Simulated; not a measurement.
# O4ClBi2DyNCu3, LDA: a self-consistent calculation at fixed positions

Program: an electronic-structure code (development build), plane waves with its own PAW datasets. The cell is a stack of two films. It was generated, and needn't be a real material.

## Input

Lengths are in Å, energies in eV and positions fractional. Keys for the starting density, mixing and convergence are left out.

```yaml
crystal:
  lattice:
    - [3.849673, 0.007896, 0.011321]
    - [0.007896, 3.946423, -0.100567]
    - [0.039404, -0.350025, 13.431922]
  atoms:
    - { symbol: O, position: [0.416533, 0.7881, 0.424504] }
    - { symbol: O, position: [0.923457, 0.315414, 0.405344] }
    - { symbol: O, position: [0.434494, 0.784079, 0.629391] }
    - { symbol: O, position: [0.972247, 0.338558, 0.633897] }
    - { symbol: Cl, position: [0.93392, 0.786108, 0.189813] }
    - { symbol: Bi, position: [0.453628, 0.330286, 0.362211] }
    - { symbol: Bi, position: [0.460923, 0.337237, 0.055755] }
    - { symbol: Dy, position: [0.934991, 0.780082, 0.526348] }
    - { symbol: "N", position: [0.411911, 0.593163, 0.774532] }
    - { symbol: Cu, position: [0.361482, 0.604, 0.922396] }
    - { symbol: Cu, position: [0.91687, 0.631256, 0.784341] }
    - { symbol: Cu, position: [0.359737, 0.120746, 0.789974] }
kpoints:
  mp_grid: { grid: [5, 5, 2], shift: [0.0, 0.0, 0.5] }
magnetization:
  spin_polarized: false
scf:
  occupations: { method: fermi_dirac }
  lower_state_search: "off"
hamiltonian:
  pseudopotentials: { kind: paw }
  xc: lda
basis:
  ecutwfc: 420
```

## Result

- Free energy: -57859.4890 eV per cell, -4821.6241 eV per atom (its zero depends on the PAW datasets)
- Energy extrapolated to zero smearing: -57859.0803 eV per cell
- Valence electrons: 143
- k-points at the start of the run: 25
- Spin: not polarised

Electrons near each atom are the smooth valence density's integral over a sphere (radii in Å: O 0.95, Cl 1.28, Bi 1.40, Dy 1.40, N 1.02, Cu 1.40). The spheres may overlap, only waves up to 11 Å⁻¹ are summed, and the values aren't ionic charges.

| Atom | Electrons |
|---|---|
| O 1 | 5.75 |
| O 2 | 5.81 |
| O 3 | 5.36 |
| O 4 | 5.39 |
| Cl 5 | 6.09 |
| Bi 6 | 13.32 |
| Bi 7 | 12.87 |
| Dy 8 | 17.91 |
| N 9 | 4.77 |
| Cu 10 | 19.02 |
| Cu 11 | 18.84 |
| Cu 12 | 18.67 |

Long-wave Fourier components of the smooth valence density, as its integral over the cell times exp(-iG·r), in electrons:

| h k l | d, Å | Re | Im |
|---|---|---|---|
| 0 0 1 | 13.418 | -4.72 | 33.7 |
| 0 0 2 | 6.709 | -1.63 | 25.1 |
| 0 0 3 | 4.473 | -16.5 | -21.5 |
| 0 1 0 | 3.942 | -23.8 | 15.5 |
| 1 0 0 | 3.850 | -10.5 | -17.4 |
| 0 1 -1 | 3.836 | 2.10 | -2.84 |
| 0 1 1 | 3.731 | -28.9 | -11.4 |
| 1 0 1 | 3.706 | -12.9 | -12.6 |
| 1 0 -1 | 3.694 | -33.8 | -20.5 |
| 0 1 -2 | 3.478 | -8.20 | 21.3 |
| 0 0 4 | 3.355 | 4.99 | -18.7 |
| 1 0 2 | 3.348 | 12.3 | -16.4 |
| 1 0 -2 | 3.330 | -18.7 | 17.9 |
| 0 1 2 | 3.325 | -2.47 | -2.85 |

This state isn't known to be the ground state.
